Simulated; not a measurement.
# K2S8Ce2Si2, PBE: a self-consistent calculation at fixed positions

Program: an electronic-structure code (development build), plane waves with its own PAW datasets. The cell matches entry 1531333 of the Crystallography Open Database, at 0.976 times its volume per atom.

## Input

Lengths are in Å, energies in eV and positions fractional. Keys for the starting density, mixing and convergence are left out.

```yaml
crystal:
  lattice:
    - [6.438587, 0.0, 0.0]
    - [0.0, 6.508313, 0.0]
    - [-2.581227, 0.0, 8.171178]
  atoms:
    - { symbol: K, position: [0.7217, 0.25, 0.9329] }
    - { symbol: K, position: [0.2783, 0.75, 0.0671] }
    - { symbol: S, position: [0.0005, 0.9982, 0.2732] }
    - { symbol: S, position: [0.9995, 0.4982, 0.7268] }
    - { symbol: S, position: [0.9995, 0.0018, 0.7268] }
    - { symbol: S, position: [0.0005, 0.5018, 0.2732] }
    - { symbol: Ce, position: [0.76945, 0.25, 0.44972] }
    - { symbol: Ce, position: [0.23055, 0.75, 0.55028] }
    - { symbol: Si, position: [0.212, 0.25, 0.3124] }
    - { symbol: Si, position: [0.788, 0.75, 0.6876] }
    - { symbol: S, position: [0.4082, 0.25, 0.1634] }
    - { symbol: S, position: [0.5918, 0.75, 0.8366] }
    - { symbol: S, position: [0.3908, 0.25, 0.5621] }
    - { symbol: S, position: [0.6092, 0.75, 0.4379] }
kpoints:
  mp_grid: { grid: [3, 3, 3], shift: [0.5, 0.0, 0.5] }
magnetization:
  spin_polarized: false
scf:
  occupations: { method: fermi_dirac }
  lower_state_search: "off"
hamiltonian:
  pseudopotentials: { kind: paw }
  xc: pbe
basis:
  ecutwfc: 420
```

## Result

- Free energy: -24734.2416 eV per cell, -1766.7315 eV per atom (its zero depends on the PAW datasets)
- Energy extrapolated to zero smearing: -24733.9047 eV per cell
- Valence electrons: 98
- k-points at the start of the run: 10
- Spin: not polarised

Electrons near each atom are the smooth valence density's integral over a sphere (radii in Å: K 1.40, S 1.32, Ce 1.40, Si 1.40). The spheres may overlap, only waves up to 11 Å⁻¹ are summed, and the values aren't ionic charges.

| Atom | Electrons |
|---|---|
| K 1 | 7.82 |
| K 2 | 7.82 |
| S 3 | 5.51 |
| S 4 | 5.51 |
| S 5 | 5.51 |
| S 6 | 5.51 |
| Ce 7 | 9.29 |
| Ce 8 | 9.29 |
| Si 9 | 4.43 |
| Si 10 | 4.43 |
| S 11 | 5.51 |
| S 12 | 5.51 |
| S 13 | 5.46 |
| S 14 | 5.46 |

Long-wave Fourier components of the smooth valence density, as the integral over the cell of the density times exp(-iG·r), in electrons:

| h k l | d, Å | Re | Im |
|---|---|---|---|
| 0 0 1 | 8.171 | -14.8 | 0.00 |
| 1 0 0 | 6.139 | 4.82 | 0.00 |
| 1 0 -1 | 5.822 | 2.69 | 0.00 |
| 0 1 1 | 5.091 | -8.17 | 0.00 |
| 0 1 -1 | 5.091 | 8.17 | 0.00 |
| 1 1 0 | 4.466 | 13.6 | 0.00 |
| 1 -1 0 | 4.466 | -13.6 | 0.00 |
| 1 1 -1 | 4.339 | 0.69 | 0.00 |
| 1 -1 -1 | 4.339 | -0.69 | 0.00 |
| 1 0 1 | 4.323 | -10.6 | 0.00 |
| 0 0 2 | 4.086 | 3.55 | 0.00 |
| 1 0 -2 | 4.003 | 4.87 | 0.00 |
| 1 1 1 | 3.601 | 3.54 | 0.00 |
| 1 -1 1 | 3.601 | -3.54 | 0.00 |

This state isn't known to be the ground state. Spin polarisation was switched off, and a magnetic state may lie much lower.
